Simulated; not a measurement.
# Rb3S2O8H, PBE: a self-consistent calculation at fixed positions

Program: an electronic-structure code (development build), plane waves with its own PAW datasets. The cell is a known structure type with other elements put in, at an estimated volume. It was generated, and needn't be a real material.

## Input

Lengths are in Å, energies in eV and positions fractional. Keys for the starting density, mixing and convergence are left out.

```yaml
crystal:
  lattice:
    - [5.317192, 3.117646, 0.0]
    - [5.317192, -3.117646, 0.0]
    - [3.144583, 0.0, -7.62103]
  atoms:
    - { symbol: Rb, position: [0.0, 0.0, 0.0] }
    - { symbol: Rb, position: [0.19761, 0.19761, 0.39276] }
    - { symbol: Rb, position: [0.80239, 0.80239, 0.60724] }
    - { symbol: S, position: [0.42702, 0.42702, 0.76505] }
    - { symbol: S, position: [0.57298, 0.57298, 0.23495] }
    - { symbol: O, position: [0.6974, 0.2754, 0.3094] }
    - { symbol: O, position: [0.7246, 0.3026, 0.6906] }
    - { symbol: O, position: [0.3026, 0.7246, 0.6906] }
    - { symbol: O, position: [0.2754, 0.6974, 0.3094] }
    - { symbol: O, position: [0.3906, 0.3906, 0.9793] }
    - { symbol: O, position: [0.6094, 0.6094, 0.0207] }
    - { symbol: O, position: [0.2881, 0.2881, 0.738] }
    - { symbol: O, position: [0.7119, 0.7119, 0.262] }
    - { symbol: H, position: [0.5, 0.5, 0.0] }
kpoints:
  mp_grid: { grid: [4, 4, 3], shift: [0.5, 0.5, 0.0] }
magnetization:
  spin_polarized: false
scf:
  occupations: { method: fermi_dirac, width: 0.0744 }
  lower_state_search: "off"
hamiltonian:
  pseudopotentials: { kind: paw }
  xc: pbe
basis:
  ecutwfc: 420
```

## Result

- Free energy: -16163.9836 eV per cell, -1154.5703 eV per atom (its zero depends on the PAW datasets)
- Energy extrapolated to zero smearing: -16163.9836 eV per cell
- Valence electrons: 88
- k-points at the start of the run: 16
- Spin: not polarised

Electrons near each atom are the smooth valence density's integral over a sphere (radii in Å: Rb 1.40, S 1.32, O 0.95, H 0.66). The spheres may overlap, only waves up to 11 Å⁻¹ are summed, and the values aren't ionic charges.

| Atom | Electrons |
|---|---|
| Rb 1 | 7.44 |
| Rb 2 | 7.44 |
| Rb 3 | 7.44 |
| S 4 | 8.03 |
| S 5 | 8.03 |
| O 6 | 5.74 |
| O 7 | 5.74 |
| O 8 | 5.74 |
| O 9 | 5.74 |
| O 10 | 5.77 |
| O 11 | 5.77 |
| O 12 | 5.74 |
| O 13 | 5.74 |
| H 14 | 0.77 |

Long-wave Fourier components of the smooth valence density, as its integral over the cell times exp(-iG·r), in electrons:

| h k l | d, Å | Re | Im |
|---|---|---|---|
| 0 0 1 | 7.621 | -0.38 | 0.00 |
| 0 1 0 | 5.265 | -13.8 | 0.00 |
| 1 0 0 | 5.265 | -13.8 | 0.00 |
| 1 1 1 | 5.114 | -3.70 | 0.00 |
| 1 1 0 | 4.915 | 15.8 | 0.00 |
| 0 1 1 | 4.817 | 2.63 | 0.00 |
| 1 0 1 | 4.817 | 2.63 | 0.00 |
| 0 1 -1 | 3.969 | -10.9 | 0.00 |
| 1 0 -1 | 3.969 | -10.9 | 0.00 |
| 0 0 2 | 3.811 | -12.9 | 0.00 |
| 1 1 2 | 3.792 | -2.12 | 0.00 |
| 1 1 -1 | 3.558 | 18.6 | 0.00 |
| 0 1 2 | 3.439 | 18.2 | 0.00 |
| 1 0 2 | 3.439 | 18.2 | 0.00 |

This state isn't known to be the ground state.
